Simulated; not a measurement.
# Zr3Rh3As3, PBE with spin-orbit coupling: a self-consistent calculation at fixed positions

Program: an electronic-structure code (development build), plane waves with its own PAW datasets. The cell is a known structure type with other elements put in, at an estimated volume. It was generated, and needn't be a real material.

## Input

Lengths are in Å, energies in eV and positions fractional. Keys for the starting density, mixing and convergence are left out.

```yaml
crystal:
  lattice:
    - [6.666349, 0.0, 0.0]
    - [-3.333175, 5.773231, 0.0]
    - [0.0, 0.0, 3.819627]
  atoms:
    - { symbol: Zr, position: [0.58, 0.0, 0.5] }
    - { symbol: Zr, position: [0.42, 0.42, 0.5] }
    - { symbol: Zr, position: [0.0, 0.58, 0.5] }
    - { symbol: Rh, position: [0.255, 0.0, 0.0] }
    - { symbol: Rh, position: [0.745, 0.745, 0.0] }
    - { symbol: Rh, position: [0.0, 0.255, 0.0] }
    - { symbol: As, position: [0.0, 0.0, 0.5] }
    - { symbol: As, position: [0.3333, 0.6667, 0.0] }
    - { symbol: As, position: [0.6667, 0.3333, 0.0] }
kpoints:
  mp_grid: { grid: [3, 3, 5], shift: [0.0, 0.0, 0.5] }
magnetization:
  noncollinear: true
  spin_orbit: true
scf:
  occupations: { method: fermi_dirac }
hamiltonian:
  pseudopotentials: { kind: paw_fr }
  xc: pbe
basis:
  ecutwfc: 420
```

## Result

- Free energy: -46345.9763 eV per cell, -5149.5529 eV per atom (its zero depends on the PAW datasets)
- Energy extrapolated to zero smearing: -46345.9024 eV per cell
- Valence electrons: 132
- k-points at the start of the run: 12
- Spin: spinor wavefunctions, with every site's spin moment under 0.01 μB

Electrons near each atom are the smooth valence density's integral over a sphere (radii in Å: Zr 1.40, Rh 1.40, As 1.40). The spheres may overlap, only waves up to 11 Å⁻¹ are summed, and the values aren't ionic charges.

| Atom | Electrons |
|---|---|
| Zr 1 | 10.11 |
| Zr 2 | 10.11 |
| Zr 3 | 10.11 |
| Rh 4 | 16.49 |
| Rh 5 | 16.49 |
| Rh 6 | 16.49 |
| As 7 | 14.54 |
| As 8 | 14.63 |
| As 9 | 14.63 |

Long-wave Fourier components of the smooth valence density, as the integral over the cell of the density times exp(-iG·r), in electrons:

| h k l | d, Å | Re | Im |
|---|---|---|---|
| 0 1 0 | 5.773 | 6.68 | 0.00 |
| 1 0 0 | 5.773 | 6.68 | 0.00 |
| 1 -1 0 | 5.773 | 6.67 | 0.00 |
| 0 0 1 | 3.820 | 27.0 | 0.00 |
| 1 1 0 | 3.333 | 11.7 | -12.1 |
| 1 -2 0 | 3.333 | 11.7 | -12.1 |
| 2 -1 0 | 3.333 | 11.7 | 12.1 |
| 0 1 1 | 3.186 | -5.60 | 0.00 |
| 0 1 -1 | 3.186 | -5.60 | 0.00 |
| 1 0 1 | 3.186 | -5.60 | 0.00 |
| 1 0 -1 | 3.186 | -5.60 | 0.00 |
| 1 -1 1 | 3.186 | -5.61 | 0.00 |
| 1 -1 -1 | 3.186 | -5.61 | 0.00 |
| 0 2 0 | 2.887 | 1.22 | 0.00 |

This state isn't known to be the ground state.
